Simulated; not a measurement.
# InO, a composed functional: a self-consistent calculation at fixed positions

Program: an electronic-structure code (development build), plane waves with its own PAW datasets. The cell is a known structure type with other elements put in, then strained and with its atoms displaced. It was generated, and needn't be a real material.

## Input

Lengths are in Å, energies in eV and positions fractional. Keys for the starting density, mixing and convergence are left out.

```yaml
crystal:
  lattice:
    - [-0.021808, 2.554552, 2.546009]
    - [2.562714, -0.051587, 2.575788]
    - [2.588094, 2.609711, -0.076968]
  atoms:
    - { symbol: In, position: [0.947659, 0.025976, 0.031449] }
    - { symbol: O, position: [0.207965, 0.279296, 0.262894] }
kpoints:
  mp_grid: { grid: [6, 6, 6], shift: [0.0, 0.0, 0.0] }
magnetization:
  spin_polarized: false
scf:
  occupations: { method: fermi_dirac }
  lower_state_search: "off"
hamiltonian:
  pseudopotentials: { kind: paw }
  xc: { exchange: r2scan, correlation: pbesol }
basis:
  ecutwfc: 500
```

## Result

- Free energy: -6190.3484 eV per cell, -3095.1742 eV per atom (its zero depends on the PAW datasets)
- Energy extrapolated to zero smearing: -6190.3308 eV per cell
- Valence electrons: 19
- k-points at the start of the run: 112
- Spin: not polarised

Electrons near each atom are the smooth valence density's integral over a sphere (radii in Å: In 1.40, O 0.95). The spheres may overlap, only waves up to 11 Å⁻¹ are summed, and the values aren't ionic charges.

| Atom | Electrons |
|---|---|
| In 1 | 11.38 |
| O 2 | 5.65 |

Long-wave Fourier components of the smooth valence density, as its integral over the cell times exp(-iG·r), in electrons:

| h k l | d, Å | Re | Im |
|---|---|---|---|
| 0 0 1 | 3.060 | 7.14 | -6.06 |
| 0 1 0 | 3.020 | 6.64 | -5.70 |
| 1 0 0 | 2.975 | 8.25 | -1.95 |
| 1 1 1 | 2.942 | 7.40 | 4.25 |
| 1 0 1 | 2.606 | 2.59 | 0.14 |
| 1 1 0 | 2.597 | 2.49 | 0.77 |
| 0 1 1 | 2.586 | 2.28 | -1.26 |
| 0 1 -1 | 1.879 | 7.13 | -0.13 |
| 1 0 -1 | 1.849 | 6.23 | 3.06 |
| 1 1 2 | 1.837 | 6.76 | -1.18 |
| 1 -1 0 | 1.835 | 6.11 | 3.15 |
| 1 2 1 | 1.816 | 6.64 | -1.28 |
| 2 1 1 | 1.803 | 6.41 | 1.87 |
| 1 1 -1 | 1.592 | 3.40 | -0.80 |

This state isn't known to be the ground state.
